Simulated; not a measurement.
# Nd2Mn2Si2, r2SCAN: a self-consistent calculation at fixed positions

Program: an electronic-structure code (development build), plane waves with its own PAW datasets. The cell is a known structure type with other elements put in, at an estimated volume. It was generated, and needn't be a real material.

## Input

Lengths are in Å, energies in eV and positions fractional. Keys for the starting density, mixing and convergence are left out.

```yaml
crystal:
  lattice:
    - [4.01977434, 0.0, 0.0]
    - [0.0, 4.01977434, 0.0]
    - [0.0, 0.0, 7.1547373]
  atoms:
    - { symbol: Nd, position: [0.0, 0.5, 0.666] }
    - { symbol: Nd, position: [0.5, 0.0, 0.334] }
    - { symbol: Mn, position: [0.0, 0.0, 0.0] }
    - { symbol: Mn, position: [0.5, 0.5, 0.0] }
    - { symbol: Si, position: [0.0, 0.5, 0.216] }
    - { symbol: Si, position: [0.5, 0.0, 0.784] }
kpoints:
  mp_grid: { grid: [5, 5, 3], shift: [0.5, 0.5, 0.5] }
magnetization:
  spin_polarized: false
scf:
  occupations: { method: fermi_dirac }
hamiltonian:
  pseudopotentials: { kind: paw }
  xc: r2scan
basis:
  ecutwfc: 500
```

## Result

- Free energy: -23772.1635 eV per cell, -3962.0273 eV per atom (its zero depends on the PAW datasets)
- Energy extrapolated to zero smearing: -23771.7531 eV per cell
- Valence electrons: 66
- k-points at the start of the run: 38 (the crystal's symmetry wasn't imposed)
- Spin: not polarised

Electrons near each atom are the smooth valence density's integral over a sphere (radii in Å: Nd 1.40, Mn 1.40, Si 1.40). The spheres may overlap, only waves up to 11 Å⁻¹ are summed, and the values aren't ionic charges.

| Atom | Electrons |
|---|---|
| Nd 1 | 11.59 |
| Nd 2 | 11.59 |
| Mn 3 | 14.55 |
| Mn 4 | 14.55 |
| Si 5 | 3.54 |
| Si 6 | 3.54 |

Long-wave Fourier components of the smooth valence density, as its integral over the cell times exp(-iG·r), in electrons:

| h k l | d, Å | Re | Im |
|---|---|---|---|
| 0 0 1 | 7.155 | 17.3 | 0.00 |
| 0 0 2 | 3.577 | 11.8 | 0.00 |
| 0 1 1 | 3.505 | 0.00 | -10.3 |
| 0 1 -1 | 3.505 | 0.00 | 10.3 |
| 1 0 1 | 3.505 | 0.00 | 10.3 |
| 1 0 -1 | 3.505 | 0.00 | -10.3 |
| 1 1 0 | 2.842 | 6.17 | 0.00 |
| 1 -1 0 | 2.842 | 6.17 | 0.00 |
| 0 1 2 | 2.672 | 0.00 | 10.2 |
| 0 1 -2 | 2.672 | 0.00 | -10.2 |
| 1 0 2 | 2.672 | 0.00 | -10.1 |
| 1 0 -2 | 2.672 | 0.00 | 10.1 |
| 1 1 1 | 2.642 | 24.3 | 0.00 |
| 1 1 -1 | 2.642 | 24.3 | 0.00 |

This state isn't known to be the ground state.
